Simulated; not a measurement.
# Bi2Si2Gd, PBE0: a self-consistent calculation at fixed positions

Program: an electronic-structure code (development build), plane waves with its own PAW datasets. The cell is a known structure type with other elements put in, at an estimated volume. It was generated, and needn't be a real material.

## Input

Lengths are in Å, energies in eV and positions fractional. Keys for the starting density, mixing and convergence are left out.

```yaml
crystal:
  lattice:
    - [0.0, 4.44993906, 0.0]
    - [4.44993906, 0.0, 0.0]
    - [2.22497003, 2.22497003, -5.66907728]
  atoms:
    - { symbol: Bi, position: [0.75, 0.25, 0.5] }
    - { symbol: Bi, position: [0.25, 0.75, 0.5] }
    - { symbol: Si, position: [0.368, 0.368, 0.264] }
    - { symbol: Si, position: [0.632, 0.632, 0.736] }
    - { symbol: Gd, position: [0.0, 0.0, 0.0], spin: 7.0 }
kpoints:
  mp_grid: { grid: [3, 3, 2], shift: [0, 0, 0] }
magnetization:
  spin_polarized: true
scf:
  occupations: { method: fermi_dirac }
  lower_state_search: full
hamiltonian:
  pseudopotentials: { kind: paw }
  xc: pbe0
basis:
  ecutwfc: 420
```

## Result

The hybrid ran on the mesh above. Its free energy and density were then corrected to a 4×4×3 mesh, by adding the change that a PBE run showed between the two meshes.

- Free energy: -35395.8736 eV per cell, -7079.1747 eV per atom (its zero depends on the PAW datasets)
- Valence electrons: 56
- Spin: collinear
- Total spin moment of the cell: about 7.5 μB

Electrons near each atom are the smooth valence density's integral over a sphere (radii in Å: Bi 1.40, Si 1.40, Gd 1.40). The spheres may overlap, only waves up to 11 Å⁻¹ are summed, and the values aren't ionic charges. The spin moments are the program's own, from other spheres that don't overlap.

| Atom | Electrons | Spin moment, μB |
|---|---|---|
| Bi 1 | 13.20 | 0.00 |
| Bi 2 | 13.20 | 0.00 |
| Si 3 | 3.53 | -0.01 |
| Si 4 | 3.53 | -0.01 |
| Gd 5 | 15.55 | 7.39 |

Long-wave Fourier components of the smooth valence density, as its integral over the cell times exp(-iG·r), in electrons:

| h k l | d, Å | Re | Im |
|---|---|---|---|
| 0 0 1 | 5.669 | -10.0 | 0.00 |
| 0 1 0 | 4.142 | 10.1 | 0.00 |
| 0 1 1 | 4.142 | 10.1 | 0.00 |
| 1 0 0 | 4.142 | 10.1 | 0.00 |
| 1 0 1 | 4.142 | 10.1 | 0.00 |
| 1 1 1 | 3.147 | -3.44 | 0.00 |
| 1 -1 0 | 3.147 | -3.43 | 0.00 |
| 0 1 2 | 2.881 | 11.5 | 0.00 |
| 1 0 2 | 2.881 | 11.5 | 0.00 |
| 0 1 -1 | 2.881 | 11.5 | 0.00 |
| 1 0 -1 | 2.881 | 11.5 | 0.00 |
| 0 0 2 | 2.834 | 22.9 | 0.00 |
| 1 1 0 | 2.751 | 23.6 | 0.00 |
| 1 1 2 | 2.751 | 23.6 | 0.00 |

This state isn't known to be the ground state.
